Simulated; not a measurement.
# MgPd, r2SCAN: a self-consistent calculation at fixed positions

Program: an electronic-structure code (development build), plane waves with its own PAW datasets. The cell matches entry 1538006 of the Crystallography Open Database, at 1.038 times its volume per atom.

## Input

Lengths are in Å, energies in eV and positions fractional. Keys for the starting density, mixing and convergence are left out.

```yaml
crystal:
  lattice:
    - [3.19968506, 0.0, 0.0]
    - [0.0, 3.19968506, 0.0]
    - [0.0, 0.0, 3.19968506]
  atoms:
    - { symbol: Mg, position: [0.0, 0.0, 0.0] }
    - { symbol: Pd, position: [0.5, 0.5, 0.5] }
kpoints:
  mp_grid: { grid: [6, 6, 6], shift: [0.0, 0.0, 0.0] }
magnetization:
  spin_polarized: false
scf:
  occupations: { method: gaussian, width: 0.0731 }
  lower_state_search: "off"
hamiltonian:
  pseudopotentials: { kind: paw }
  xc: r2scan
basis:
  ecutwfc: 500
```

## Result

- Free energy: -8913.5328 eV per cell, -4456.7664 eV per atom (its zero depends on the PAW datasets)
- Energy extrapolated to zero smearing: -8913.5306 eV per cell
- Valence electrons: 28
- k-points at the start of the run: 20
- Spin: not polarised

Electrons near each atom are the smooth valence density's integral over a sphere (radii in Å: Mg 1.40, Pd 1.40). The spheres may overlap, only waves up to 11 Å⁻¹ are summed, and the values aren't ionic charges.

| Atom | Electrons |
|---|---|
| Mg 1 | 9.13 |
| Pd 2 | 17.31 |

Long-wave Fourier components of the smooth valence density, as its integral over the cell times exp(-iG·r), in electrons:

| h k l | d, Å | Re | Im |
|---|---|---|---|
| 0 0 1 | 3.200 | -4.96 | 0.00 |
| 0 1 0 | 3.200 | -4.96 | 0.00 |
| 1 0 0 | 3.200 | -4.96 | 0.00 |
| 0 1 1 | 2.263 | 14.9 | 0.00 |
| 0 1 -1 | 2.263 | 14.9 | 0.00 |
| 1 0 1 | 2.263 | 14.9 | 0.00 |
| 1 0 -1 | 2.263 | 14.9 | 0.00 |
| 1 1 0 | 2.263 | 14.9 | 0.00 |
| 1 -1 0 | 2.263 | 14.9 | 0.00 |
| 1 1 1 | 1.847 | -1.04 | 0.00 |
| 1 1 -1 | 1.847 | -1.04 | 0.00 |
| 1 -1 1 | 1.847 | -1.04 | 0.00 |
| 1 -1 -1 | 1.847 | -1.04 | 0.00 |
| 0 0 2 | 1.600 | 9.81 | 0.00 |

This state isn't known to be the ground state.
